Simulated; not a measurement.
# Si, PBE: a self-consistent calculation at fixed positions

Program: an electronic-structure code (development build), plane waves with its own PAW datasets. The system is an isolated atom, molecule or cluster in a periodic box.

## Input

Lengths are in Å, energies in eV and positions fractional. Keys for the starting density, mixing and convergence are left out.

```yaml
crystal:
  lattice:
    - [5.445086, 0.0, 0.0]
    - [0.0, 7.838193, 0.0]
    - [0.0, 0.0, 7.046914]
  atoms:
    - { symbol: Si, position: [0.120775, 0.769487, 0.786876] }
kpoints:
  mp_grid: { grid: [1, 1, 1], shift: [0.0, 0.0, 0.0] }
magnetization:
  spin_polarized: false
scf:
  occupations: { method: fermi_dirac }
  lower_state_search: "off"
hamiltonian:
  pseudopotentials: { kind: paw }
  xc: pbe
basis:
  ecutwfc: 420
```

## Result

- Free energy: -630.7101 eV per cell, -630.7101 eV per atom (its zero depends on the PAW datasets)
- Energy extrapolated to zero smearing: -630.5329 eV per cell
- Valence electrons: 4
- k-points at the start of the run: 1
- Spin: not polarised

Electrons near each atom are the smooth valence density's integral over a sphere (radii in Å: Si 1.40). The spheres may overlap, only waves up to 11 Å⁻¹ are summed, and the values aren't ionic charges.

| Atom | Electrons |
|---|---|
| Si 1 | 2.54 |

Long-wave Fourier components of the smooth valence density, as its integral over the cell times exp(-iG·r), in electrons:

| h k l | d, Å | Re | Im |
|---|---|---|---|
| 0 1 0 | 7.838 | 0.39 | 3.14 |
| 0 0 1 | 7.047 | 0.69 | 2.94 |
| 1 0 0 | 5.445 | 1.96 | -1.86 |
| 0 1 1 | 5.240 | -2.26 | 0.84 |
| 0 1 -1 | 5.240 | 2.40 | 0.26 |
| 1 1 0 | 4.472 | 1.68 | 1.38 |
| 1 -1 0 | 4.472 | -1.29 | -1.75 |
| 1 0 1 | 4.309 | 1.74 | 1.14 |
| 1 0 -1 | 4.309 | -1.05 | -1.80 |
| 0 2 0 | 3.919 | -1.55 | 0.39 |
| 1 1 1 | 3.776 | -0.74 | 1.50 |
| 1 1 -1 | 3.776 | 1.33 | -1.01 |
| 1 -1 1 | 3.776 | 1.08 | -1.28 |
| 1 -1 -1 | 3.776 | -1.54 | 0.66 |

This state isn't known to be the ground state.
